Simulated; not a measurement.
# TiC2, PBE: a self-consistent calculation at fixed positions

Program: an electronic-structure code (development build), plane waves with its own PAW datasets. The cell is a known structure type with other elements put in, at an estimated volume. It was generated, and needn't be a real material.

## Input

Lengths are in Å, energies in eV and positions fractional. Keys for the starting density, mixing and convergence are left out.

```yaml
crystal:
  lattice:
    - [0.0, 2.405558, 2.405558]
    - [2.405558, 0.0, 2.405558]
    - [2.405558, 2.405558, 0.0]
  atoms:
    - { symbol: Ti, position: [0.0, 0.0, 0.0] }
    - { symbol: C, position: [0.25, 0.25, 0.25] }
    - { symbol: C, position: [0.75, 0.75, 0.75] }
kpoints:
  mp_grid: { grid: [6, 6, 6], shift: [0.0, 0.0, 0.0] }
magnetization:
  spin_polarized: false
scf:
  occupations: { method: fermi_dirac }
  lower_state_search: "off"
hamiltonian:
  pseudopotentials: { kind: paw }
  xc: pbe
basis:
  ecutwfc: 420
```

## Result

- Free energy: -2997.1793 eV per cell, -999.0598 eV per atom (its zero depends on the PAW datasets)
- Energy extrapolated to zero smearing: -2997.1463 eV per cell
- Valence electrons: 20
- k-points at the start of the run: 16
- Spin: not polarised

Electrons near each atom are the smooth valence density's integral over a sphere (radii in Å: Ti 1.40, C 1.06). The spheres may overlap, only waves up to 11 Å⁻¹ are summed, and the values aren't ionic charges.

| Atom | Electrons |
|---|---|
| Ti 1 | 12.11 |
| C 2 | 3.71 |
| C 3 | 3.71 |

Long-wave Fourier components of the smooth valence density, as its integral over the cell times exp(-iG·r), in electrons:

| h k l | d, Å | Re | Im |
|---|---|---|---|
| 0 0 1 | 2.778 | 6.86 | 0.00 |
| 0 1 0 | 2.778 | 6.86 | 0.00 |
| 1 0 0 | 2.778 | 6.86 | 0.00 |
| 1 1 1 | 2.778 | 6.86 | 0.00 |
| 0 1 1 | 2.406 | 2.53 | 0.00 |
| 1 0 1 | 2.406 | 2.53 | 0.00 |
| 1 1 0 | 2.406 | 2.53 | 0.00 |
| 0 1 -1 | 1.701 | 5.25 | 0.00 |
| 1 0 -1 | 1.701 | 5.25 | 0.00 |
| 1 1 2 | 1.701 | 5.25 | 0.00 |
| 1 2 1 | 1.701 | 5.25 | 0.00 |
| 1 -1 0 | 1.701 | 5.25 | 0.00 |
| 2 1 1 | 1.701 | 5.25 | 0.00 |
| 0 1 2 | 1.451 | 2.74 | 0.00 |

This state isn't known to be the ground state.
